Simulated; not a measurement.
# Eu2Sn2Sb2, r2SCAN: a self-consistent calculation at fixed positions

Program: an electronic-structure code (development build), plane waves with its own PAW datasets. The cell is a known structure type with other elements put in, at an estimated volume. It was generated, and needn't be a real material.

## Input

Lengths are in Å, energies in eV and positions fractional. Keys for the starting density, mixing and convergence are left out.

```yaml
crystal:
  lattice:
    - [4.205942, 0.0, 0.0]
    - [-2.102971, 3.642457, 0.0]
    - [0.0, 0.0, 13.14075]
  atoms:
    - { symbol: Eu, position: [0.3333, 0.6667, 0.0] }
    - { symbol: Eu, position: [0.6666, 0.3333, 0.5] }
    - { symbol: Sn, position: [0.0, 0.0, 0.2823] }
    - { symbol: Sn, position: [0.0, 0.0, 0.7823] }
    - { symbol: Sb, position: [0.3333, 0.6667, 0.6795] }
    - { symbol: Sb, position: [0.6666, 0.3333, 0.1795] }
kpoints:
  mp_grid: { grid: [5, 5, 2], shift: [0.0, 0.0, 0.0] }
magnetization:
  spin_polarized: false
scf:
  occupations: { method: fermi_dirac }
  lower_state_search: standard
hamiltonian:
  pseudopotentials: { kind: paw }
  xc: r2scan
basis:
  ecutwfc: 500
```

## Result

- Free energy: -42622.3779 eV per cell, -7103.7296 eV per atom (its zero depends on the PAW datasets)
- Energy extrapolated to zero smearing: -42622.1708 eV per cell
- Valence electrons: 92
- k-points at the start of the run: 18
- Spin: not polarised

Electrons near each atom are the smooth valence density's integral over a sphere (radii in Å: Eu 1.40, Sn 1.40, Sb 1.40). The spheres may overlap, only waves up to 11 Å⁻¹ are summed, and the values aren't ionic charges.

| Atom | Electrons |
|---|---|
| Eu 1 | 14.67 |
| Eu 2 | 14.67 |
| Sn 3 | 12.28 |
| Sn 4 | 12.28 |
| Sb 5 | 13.27 |
| Sb 6 | 13.27 |

Long-wave Fourier components of the smooth valence density, as its integral over the cell times exp(-iG·r), in electrons:

| h k l | d, Å | Re | Im |
|---|---|---|---|
| 0 0 2 | 6.570 | -9.87 | -10.7 |
| 0 1 0 | 3.643 | -2.54 | 0.00 |
| 1 0 0 | 3.643 | -2.55 | 0.00 |
| 1 -1 0 | 3.643 | -2.55 | 0.00 |
| 0 1 1 | 3.510 | -15.7 | 11.3 |
| 0 1 -1 | 3.510 | 15.7 | 11.3 |
| 1 0 1 | 3.510 | 15.7 | -11.3 |
| 1 0 -1 | 3.510 | -15.7 | -11.3 |
| 1 -1 1 | 3.510 | -15.7 | 11.3 |
| 1 -1 -1 | 3.510 | 15.7 | 11.3 |
| 0 0 4 | 3.285 | 28.8 | 5.97 |
| 0 1 2 | 3.186 | -20.0 | 14.1 |
| 0 1 -2 | 3.186 | -20.0 | -14.1 |
| 1 0 2 | 3.186 | -20.0 | 14.1 |

This state isn't known to be the ground state.
